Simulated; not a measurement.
# Pa4O8, PBE: a self-consistent calculation at fixed positions

Program: an electronic-structure code (development build), plane waves with its own PAW datasets. The cell is strained, with displaced atoms. It was generated, and needn't be a real material.

## Input

Lengths are in Å, energies in eV and positions fractional. Keys for the starting density, mixing and convergence are left out.

```yaml
crystal:
  lattice:
    - [-5.617409, 0.043653, -0.021269]
    - [0.021269, 0.081599, 5.727023]
    - [2.775686, 5.630859, 2.955745]
  atoms:
    - { symbol: Pa, position: [0.978566, 0.006624, 0.990826] }
    - { symbol: Pa, position: [0.478136, 0.483047, 0.998777] }
    - { symbol: Pa, position: [0.779708, 0.742315, 0.526201] }
    - { symbol: Pa, position: [0.236671, 0.253334, 0.482964] }
    - { symbol: O, position: [0.890805, 0.128071, 0.281487] }
    - { symbol: O, position: [0.386694, 0.594467, 0.239804] }
    - { symbol: O, position: [0.619782, 0.890844, 0.74389] }
    - { symbol: O, position: [0.15465, 0.375658, 0.776383] }
    - { symbol: O, position: [0.638029, 0.370903, 0.76943] }
    - { symbol: O, position: [0.112328, 0.831708, 0.748241] }
    - { symbol: O, position: [0.898009, 0.606262, 0.263746] }
    - { symbol: O, position: [0.355059, 0.123677, 0.245303] }
kpoints:
  mp_grid: { grid: [4, 4, 3], shift: [0.0, 0.0, 0.0] }
magnetization:
  spin_polarized: false
scf:
  occupations: { method: fermi_dirac }
  lower_state_search: "off"
hamiltonian:
  pseudopotentials: { kind: paw }
  xc: pbe
basis:
  ecutwfc: 420
```

## Result

- Free energy: -59151.9809 eV per cell, -4929.3317 eV per atom (its zero depends on the PAW datasets)
- Energy extrapolated to zero smearing: -59151.7029 eV per cell
- Valence electrons: 100
- k-points at the start of the run: 26
- Spin: not polarised

Electrons near each atom are the smooth valence density's integral over a sphere (radii in Å: Pa 1.40, O 0.95). The spheres may overlap, only waves up to 11 Å⁻¹ are summed, and the values aren't ionic charges.

| Atom | Electrons |
|---|---|
| Pa 1 | 9.65 |
| Pa 2 | 9.79 |
| Pa 3 | 9.74 |
| Pa 4 | 9.73 |
| O 5 | 5.71 |
| O 6 | 5.67 |
| O 7 | 5.67 |
| O 8 | 5.74 |
| O 9 | 5.69 |
| O 10 | 5.75 |
| O 11 | 5.68 |
| O 12 | 5.68 |

Long-wave Fourier components of the smooth valence density, as the integral over the cell of the density times exp(-iG·r), in electrons:

| h k l | d, Å | Re | Im |
|---|---|---|---|
| 0 0 1 | 5.610 | 0.43 | 1.12 |
| 0 1 1 | 5.160 | -5.37 | -1.02 |
| 1 0 0 | 5.054 | 3.15 | -1.45 |
| 0 1 0 | 5.041 | -2.46 | -2.22 |
| 1 0 -1 | 4.991 | -0.21 | -0.79 |
| 1 -1 -1 | 4.025 | 0.29 | 3.54 |
| 1 1 0 | 3.994 | -0.42 | 5.17 |
| 1 1 1 | 3.303 | 18.1 | 1.64 |
| 1 -1 -2 | 3.284 | 23.1 | 0.81 |
| 1 -1 0 | 3.256 | 21.2 | 0.45 |
| 1 1 -1 | 3.206 | 23.7 | 1.60 |
| 0 1 2 | 3.173 | 7.19 | -1.33 |
| 1 0 1 | 3.136 | -4.98 | -2.10 |
| 1 0 -2 | 3.091 | -0.03 | -2.21 |

This state isn't known to be the ground state.
